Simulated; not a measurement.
# O2, a composed functional: a self-consistent calculation at fixed positions

Program: an electronic-structure code (development build), plane waves with its own PAW datasets. The system is an isolated atom, molecule or cluster in a periodic box.

## Input

Lengths are in Å, energies in eV and positions fractional. Keys for the starting density, mixing and convergence are left out.

```yaml
crystal:
  lattice:
    - [12.34321, 0.0, 0.0]
    - [0.0, 12.294545, 0.0]
    - [0.0, 0.0, 11.656512]
  atoms:
    - { symbol: O, position: [0.256168, 0.600663, 0.102926] }
    - { symbol: O, position: [0.312371, 0.703138, 0.13048] }
kpoints:
  mp_grid: { grid: [1, 1, 1], shift: [0.0, 0.0, 0.0] }
magnetization:
  spin_polarized: false
scf:
  occupations: { method: fermi_dirac, width: 0.0703 }
  lower_state_search: "off"
hamiltonian:
  pseudopotentials: { kind: paw }
  xc:
    exchange: { pbe: { weight: 1.0, kappa: 0.566, mu: 0.1245 } }
    correlation: pbesol
basis:
  ecutwfc: 420
```

## Result

- Free energy: -1113.1493 eV per cell, -556.5747 eV per atom (its zero depends on the PAW datasets)
- Energy extrapolated to zero smearing: -1113.0519 eV per cell
- Valence electrons: 12
- k-points at the start of the run: 1
- Spin: not polarised

Electrons near each atom are the smooth valence density's integral over a sphere (radii in Å: O 0.95). The spheres may overlap, only waves up to 11 Å⁻¹ are summed, and the values aren't ionic charges.

| Atom | Electrons |
|---|---|
| O 1 | 5.29 |
| O 2 | 5.29 |

Long-wave Fourier components of the smooth valence density, as its integral over the cell times exp(-iG·r), in electrons:

| h k l | d, Å | Re | Im |
|---|---|---|---|
| 1 0 0 | 12.343 | -2.47 | -11.3 |
| 0 1 0 | 12.294 | -6.43 | 9.08 |
| 0 0 1 | 11.656 | 8.65 | -7.80 |
| 1 1 0 | 8.711 | 9.28 | 3.93 |
| 1 -1 0 | 8.711 | -7.64 | 8.37 |
| 1 0 1 | 8.475 | -8.97 | -6.43 |
| 1 0 -1 | 8.475 | 5.63 | -9.88 |
| 0 1 1 | 8.459 | 1.22 | 10.4 |
| 0 1 -1 | 8.459 | -10.8 | 2.44 |
| 1 1 1 | 6.978 | 8.81 | -3.04 |
| 1 1 -1 | 6.978 | 4.33 | 9.28 |
| 1 -1 1 | 6.978 | -0.07 | 11.1 |
| 1 -1 -1 | 6.978 | -10.8 | 1.07 |
| 2 0 0 | 6.172 | -9.34 | 4.29 |

This state isn't known to be the ground state.
